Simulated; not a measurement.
# Au2O2Ni, PBE +U: a self-consistent calculation at fixed positions

Program: an electronic-structure code (development build), plane waves with its own PAW datasets. The cell is a known structure type with other elements put in, then strained and with its atoms displaced. It was generated, and needn't be a real material.

## Input

Lengths are in Å, energies in eV and positions fractional. Keys for the starting density, mixing and convergence are left out.

```yaml
crystal:
  lattice:
    - [2.829017, 0.039402, 0.031613]
    - [-1.380385, 2.452009, -0.065025]
    - [-1.316039, 0.647625, 7.790691]
  atoms:
    - { symbol: Au, position: [0.208357, 0.781989, 0.643104] }
    - { symbol: Au, position: [0.780724, 0.206606, 0.355493] }
    - { symbol: O, position: [0.373388, 0.622147, 0.12483] }
    - { symbol: O, position: [0.625601, 0.376264, 0.872528] }
    - { symbol: Ni, position: [0.007632, 0.000133, 0.000175] }
kpoints:
  mp_grid: { grid: [7, 7, 3], shift: [0.5, 0.0, 0.0] }
magnetization:
  spin_polarized: true
scf:
  occupations: { method: gaussian, width: 0.0247 }
hamiltonian:
  pseudopotentials: { kind: paw }
  xc: pbe
  hubbard:
    projectors: all-electron-ortho-atomic
    sites: [{ species: Ni, l: d, u_eff: 3.33 }]
basis:
  ecutwfc: 420
```

## Result

- Free energy: -33267.2662 eV per cell, -6653.4532 eV per atom (its zero depends on the PAW datasets)
- Energy extrapolated to zero smearing: -33267.2657 eV per cell
- Valence electrons: 68
- k-points at the start of the run: 74
- Spin: collinear
- Total spin moment of the cell: about 1.0 μB

Electrons near each atom are the smooth valence density's integral over a sphere (radii in Å: Au 1.40, O 0.95, Ni 1.38). The spheres may overlap, only waves up to 11 Å⁻¹ are summed, and the values aren't ionic charges. The spin moments are the program's own, from other spheres that don't overlap.

| Atom | Electrons | Spin moment, μB |
|---|---|---|
| Au 1 | 17.93 | -0.02 |
| Au 2 | 17.93 | -0.02 |
| O 3 | 5.70 | -0.04 |
| O 4 | 5.69 | -0.05 |
| Ni 5 | 18.82 | 1.03 |

Eigenvalues of the Hubbard occupation matrices (spin up; spin down):

- Ni 5 3d: 0.82 0.87 0.99 0.99 0.99; 0.32 0.33 0.99 0.99 0.99

Long-wave Fourier components of the smooth valence density, as its integral over the cell times exp(-iG·r), in electrons:

| h k l | d, Å | Re | Im |
|---|---|---|---|
| 0 0 1 | 7.817 | 3.41 | -0.05 |
| 0 0 2 | 3.908 | 8.33 | -0.09 |
| 0 0 3 | 2.606 | 25.2 | 0.06 |
| 1 0 0 | 2.471 | 11.1 | -0.45 |
| 0 1 0 | 2.466 | 11.2 | 0.13 |
| 1 0 -1 | 2.431 | -4.84 | -1.07 |
| 1 -1 -1 | 2.402 | 10.5 | -0.52 |
| 0 1 1 | 2.397 | -4.86 | -0.69 |
| 1 -1 0 | 2.393 | -4.51 | -0.53 |
| 0 1 -1 | 2.309 | 15.4 | 0.37 |
| 1 0 1 | 2.288 | 15.3 | -0.23 |
| 1 -1 -2 | 2.210 | 15.1 | -0.49 |
| 1 0 -2 | 2.196 | 30.8 | -0.20 |
| 1 -1 1 | 2.189 | 30.8 | -0.47 |

This state isn't known to be the ground state.
